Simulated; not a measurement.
# Y3RbN, r2SCAN: a self-consistent calculation at fixed positions

Program: an electronic-structure code (development build), plane waves with its own PAW datasets. The cell is a known structure type with other elements put in, then strained and with its atoms displaced. It was generated, and needn't be a real material.

## Input

Lengths are in Å, energies in eV and positions fractional. Keys for the starting density, mixing and convergence are left out.

```yaml
crystal:
  lattice:
    - [5.085671, -0.012276, 0.024724]
    - [-0.012276, 5.068076, 0.005112]
    - [0.024724, 0.005112, 5.124481]
  atoms:
    - { symbol: "Y", position: [0.509708, 0.504882, 0.965411] }
    - { symbol: "Y", position: [0.974529, 0.525542, 0.58445] }
    - { symbol: "Y", position: [0.563517, 0.989475, 0.528937] }
    - { symbol: Rb, position: [0.958317, 0.039796, 0.990474] }
    - { symbol: "N", position: [0.430072, 0.470871, 0.490093] }
kpoints:
  mp_grid: { grid: [4, 4, 4], shift: [0.5, 0.0, 0.5] }
magnetization:
  spin_polarized: false
scf:
  occupations: { method: fermi_dirac, width: 0.0103 }
  lower_state_search: "off"
hamiltonian:
  pseudopotentials: { kind: paw }
  xc: r2scan
basis:
  ecutwfc: 500
```

## Result

- Free energy: -15240.2197 eV per cell, -3048.0439 eV per atom (its zero depends on the PAW datasets)
- Energy extrapolated to zero smearing: -15240.2184 eV per cell
- Valence electrons: 47
- k-points at the start of the run: 32
- Spin: not polarised

Electrons near each atom are the smooth valence density's integral over a sphere (radii in Å: Y 1.40, Rb 1.40, N 1.02). The spheres may overlap, only waves up to 11 Å⁻¹ are summed, and the values aren't ionic charges.

| Atom | Electrons |
|---|---|
| Y 1 | 8.93 |
| Y 2 | 8.97 |
| Y 3 | 8.91 |
| Rb 4 | 7.62 |
| N 5 | 4.68 |

Long-wave Fourier components of the smooth valence density, as its integral over the cell times exp(-iG·r), in electrons:

| h k l | d, Å | Re | Im |
|---|---|---|---|
| 0 0 1 | 5.124 | -4.95 | 7.57 |
| 1 0 0 | 5.085 | -5.23 | 4.73 |
| 0 1 0 | 5.068 | -6.03 | -0.28 |
| 1 0 1 | 3.627 | 1.19 | 1.28 |
| 0 1 1 | 3.607 | 1.14 | -4.35 |
| 0 1 -1 | 3.600 | 2.43 | 1.26 |
| 1 -1 0 | 3.599 | 2.96 | 4.07 |
| 1 0 -1 | 3.592 | 3.96 | -1.02 |
| 1 1 0 | 3.581 | 2.21 | 3.84 |
| 1 -1 1 | 2.952 | 14.1 | -2.15 |
| 1 1 1 | 2.947 | 15.1 | -6.45 |
| 1 -1 -1 | 2.937 | 13.3 | 2.18 |
| 1 1 -1 | 2.924 | 15.0 | -1.78 |
| 0 0 2 | 2.562 | 16.5 | -2.80 |

This state isn't known to be the ground state.
